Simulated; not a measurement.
# PtSnTi, a composed functional: a self-consistent calculation at fixed positions

Program: an electronic-structure code (development build), plane waves with its own PAW datasets. The cell is a known structure type with other elements put in, then strained and with its atoms displaced. It was generated, and needn't be a real material.

## Input

Lengths are in Å, energies in eV and positions fractional. Keys for the starting density, mixing and convergence are left out.

```yaml
crystal:
  lattice:
    - [0.012981, 3.076817, 2.992564]
    - [3.125656, -0.020251, 3.025796]
    - [3.052128, 3.036521, 0.053276]
  atoms:
    - { symbol: Pt, position: [0.553577, 0.446615, 0.488707] }
    - { symbol: Sn, position: [0.000193, 0.05623, 0.973539] }
    - { symbol: Ti, position: [0.234844, 0.209988, 0.233536] }
kpoints:
  mp_grid: { grid: [5, 5, 5], shift: [0.0, 0.0, 0.0] }
magnetization:
  spin_polarized: false
scf:
  occupations: { method: tetrahedron }
  lower_state_search: "off"
hamiltonian:
  pseudopotentials: { kind: paw }
  xc: { exchange: { pbe: 0.12, rpw86: 0.88 }, correlation: lyp }
basis:
  ecutwfc: 420
```

## Result

- Free energy: -21159.6504 eV per cell, -7053.2168 eV per atom (its zero depends on the PAW datasets)
- Valence electrons: 44
- k-points at the start of the run: 63
- Spin: not polarised

Electrons near each atom are the smooth valence density's integral over a sphere (radii in Å: Pt 1.40, Sn 1.40, Ti 1.40). The spheres may overlap, only waves up to 11 Å⁻¹ are summed, and the values aren't ionic charges.

| Atom | Electrons |
|---|---|
| Pt 1 | 17.16 |
| Sn 2 | 12.67 |
| Ti 3 | 11.51 |

Long-wave Fourier components of the smooth valence density, as the integral over the cell of the density times exp(-iG·r), in electrons:

| h k l | d, Å | Re | Im |
|---|---|---|---|
| 0 1 0 | 3.562 | -0.93 | -15.4 |
| 1 1 1 | 3.532 | -6.90 | 4.81 |
| 1 0 0 | 3.510 | -1.62 | -4.10 |
| 0 0 1 | 3.450 | -2.33 | -7.43 |
| 0 1 1 | 3.081 | 11.4 | 0.23 |
| 1 0 1 | 3.066 | 11.5 | -3.08 |
| 1 1 0 | 2.982 | 11.5 | -5.37 |
| 1 -1 0 | 2.195 | 16.7 | -3.43 |
| 1 2 1 | 2.174 | 15.8 | 3.36 |
| 1 1 2 | 2.152 | 17.3 | 3.66 |
| 2 1 1 | 2.145 | 17.0 | -0.22 |
| 0 1 -1 | 2.130 | 17.0 | -0.19 |
| 1 0 -1 | 2.113 | 17.1 | -3.73 |
| 0 2 1 | 1.875 | -2.58 | -2.61 |

This state isn't known to be the ground state.
